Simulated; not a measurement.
# Au6I6, r2SCAN: a self-consistent calculation at fixed positions

Program: an electronic-structure code (development build), plane waves with its own PAW datasets. The cell is a known structure type with other elements put in, then strained and with its atoms displaced. It was generated, and needn't be a real material.

## Input

Lengths are in Å, energies in eV and positions fractional. Keys for the starting density, mixing and convergence are left out.

```yaml
crystal:
  lattice:
    - [4.455617, 0.076814, -0.010623]
    - [-2.161285, 3.753486, 0.032334]
    - [-0.052139, 0.153153, 21.27973]
  atoms:
    - { symbol: Au, position: [0.351114, 0.684948, 0.372444] }
    - { symbol: I, position: [0.985824, 0.972345, 0.340301] }
    - { symbol: Au, position: [0.99893, 0.992993, 0.456644] }
    - { symbol: I, position: [0.345926, 0.673518, 0.162295] }
    - { symbol: I, position: [0.006211, 0.013085, 0.66568] }
    - { symbol: Au, position: [0.677243, 0.346351, 0.706501] }
    - { symbol: I, position: [0.652174, 0.324065, 0.829689] }
    - { symbol: Au, position: [0.007425, 0.997183, 0.792272] }
    - { symbol: I, position: [0.016656, 0.00348, 0.000442] }
    - { symbol: I, position: [0.349413, 0.684261, 0.496599] }
    - { symbol: Au, position: [0.312299, 0.680224, 0.044535] }
    - { symbol: Au, position: [0.994408, 0.991703, 0.122542] }
kpoints:
  mp_grid: { grid: [5, 5, 1], shift: [0.0, 0.0, 0.5] }
magnetization:
  spin_polarized: false
scf:
  occupations: { method: fermi_dirac, width: 0.019 }
  lower_state_search: "off"
hamiltonian:
  pseudopotentials: { kind: paw }
  xc: r2scan
basis:
  ecutwfc: 500
```

## Result

- Free energy: -124143.8418 eV per cell, -10345.3202 eV per atom (its zero depends on the PAW datasets)
- Energy extrapolated to zero smearing: -124143.8418 eV per cell
- Valence electrons: 216
- k-points at the start of the run: 13
- Spin: not polarised

Electrons near each atom are the smooth valence density's integral over a sphere (radii in Å: Au 1.40, I 1.40). The spheres may overlap, only waves up to 11 Å⁻¹ are summed, and the values aren't ionic charges.

| Atom | Electrons |
|---|---|
| Au 1 | 18.07 |
| I 2 | 15.34 |
| Au 3 | 18.09 |
| I 4 | 15.28 |
| I 5 | 15.21 |
| Au 6 | 18.01 |
| I 7 | 15.24 |
| Au 8 | 18.00 |
| I 9 | 15.26 |
| I 10 | 15.24 |
| Au 11 | 18.09 |
| Au 12 | 18.03 |

Long-wave Fourier components of the smooth valence density, as its integral over the cell times exp(-iG·r), in electrons:

| h k l | d, Å | Re | Im |
|---|---|---|---|
| 0 0 1 | 21.278 | -0.41 | -0.24 |
| 0 0 2 | 10.639 | 1.29 | -0.14 |
| 0 0 3 | 7.093 | 1.13 | -78.7 |
| 0 0 4 | 5.319 | -4.92 | -1.16 |
| 0 0 5 | 4.256 | 0.30 | -0.65 |
| 1 0 0 | 3.900 | 37.7 | -22.4 |
| 1 0 1 | 3.838 | -36.6 | 1.43 |
| 1 0 -1 | 3.834 | 40.9 | -1.78 |
| 0 1 0 | 3.790 | 42.3 | 27.2 |
| 1 -1 0 | 3.783 | 36.9 | 17.3 |
| 0 1 1 | 3.740 | 44.4 | -6.64 |
| 1 -1 -1 | 3.732 | -42.6 | -6.89 |
| 0 1 -1 | 3.722 | -45.3 | -3.49 |
| 1 -1 1 | 3.717 | 38.3 | -4.37 |

This state isn't known to be the ground state.
